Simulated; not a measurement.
# Te2AgSb, HSE06: a self-consistent calculation at fixed positions

Program: an electronic-structure code (development build), plane waves with its own PAW datasets. The cell matches entry 4111784 of the Crystallography Open Database, at 1.048 times its volume per atom.

## Input

Lengths are in Å, energies in eV and positions fractional. Keys for the starting density, mixing and convergence are left out.

```yaml
crystal:
  lattice:
    - [4.356648, 0.0, 0.0]
    - [-2.178324, 3.772972, 0.0]
    - [-2.178324, 1.257657, 7.114495]
  atoms:
    - { symbol: Te, position: [0.24998, 0.75002, 0.74994] }
    - { symbol: Te, position: [0.75002, 0.24998, 0.25006] }
    - { symbol: Ag, position: [0.5, 0.5, 0.5] }
    - { symbol: Sb, position: [0.0, 0.0, 0.0] }
kpoints:
  mp_grid: { grid: [3, 3, 2], shift: [0, 0, 0] }
magnetization:
  spin_polarized: false
scf:
  occupations: { method: cold, width: 0.055 }
hamiltonian:
  pseudopotentials: { kind: paw }
  xc: hse06
basis:
  ecutwfc: 420
```

## Result

The hybrid ran on the mesh above. Its free energy and density were then corrected to a 5×5×3 mesh, by adding the change that a PBE run showed between the two meshes.

- Free energy: -28051.5777 eV per cell, -7012.8944 eV per atom (its zero depends on the PAW datasets)
- Valence electrons: 66
- k-points at the start of the run: 8
- Spin: not polarised

Electrons near each atom are the smooth valence density's integral over a sphere (radii in Å: Te 1.40, Ag 1.40, Sb 1.40). The spheres may overlap, only waves up to 11 Å⁻¹ are summed, and the values aren't ionic charges.

| Atom | Electrons |
|---|---|
| Te 1 | 14.06 |
| Te 2 | 14.06 |
| Ag 3 | 17.89 |
| Sb 4 | 12.84 |

Long-wave Fourier components of the smooth valence density, as its integral over the cell times exp(-iG·r), in electrons:

| h k l | d, Å | Re | Im |
|---|---|---|---|
| 0 0 1 | 7.114 | -4.23 | 0.00 |
| 0 1 0 | 3.715 | -4.17 | 0.00 |
| 1 0 0 | 3.715 | -4.17 | 0.00 |
| 1 -1 -1 | 3.715 | -4.16 | 0.00 |
| 0 0 2 | 3.557 | 2.59 | 0.00 |
| 0 1 1 | 3.557 | 2.58 | 0.00 |
| 1 0 -1 | 3.557 | 2.58 | 0.00 |
| 1 -1 0 | 3.557 | 2.59 | 0.00 |
| 0 1 -1 | 3.081 | 41.0 | 0.00 |
| 1 0 1 | 3.081 | 41.0 | 0.00 |
| 1 -1 -2 | 3.081 | 41.0 | 0.00 |
| 0 1 2 | 2.827 | -3.75 | 0.00 |
| 1 0 -2 | 2.827 | -3.75 | 0.00 |
| 1 -1 1 | 2.827 | -3.75 | 0.00 |

This state isn't known to be the ground state.
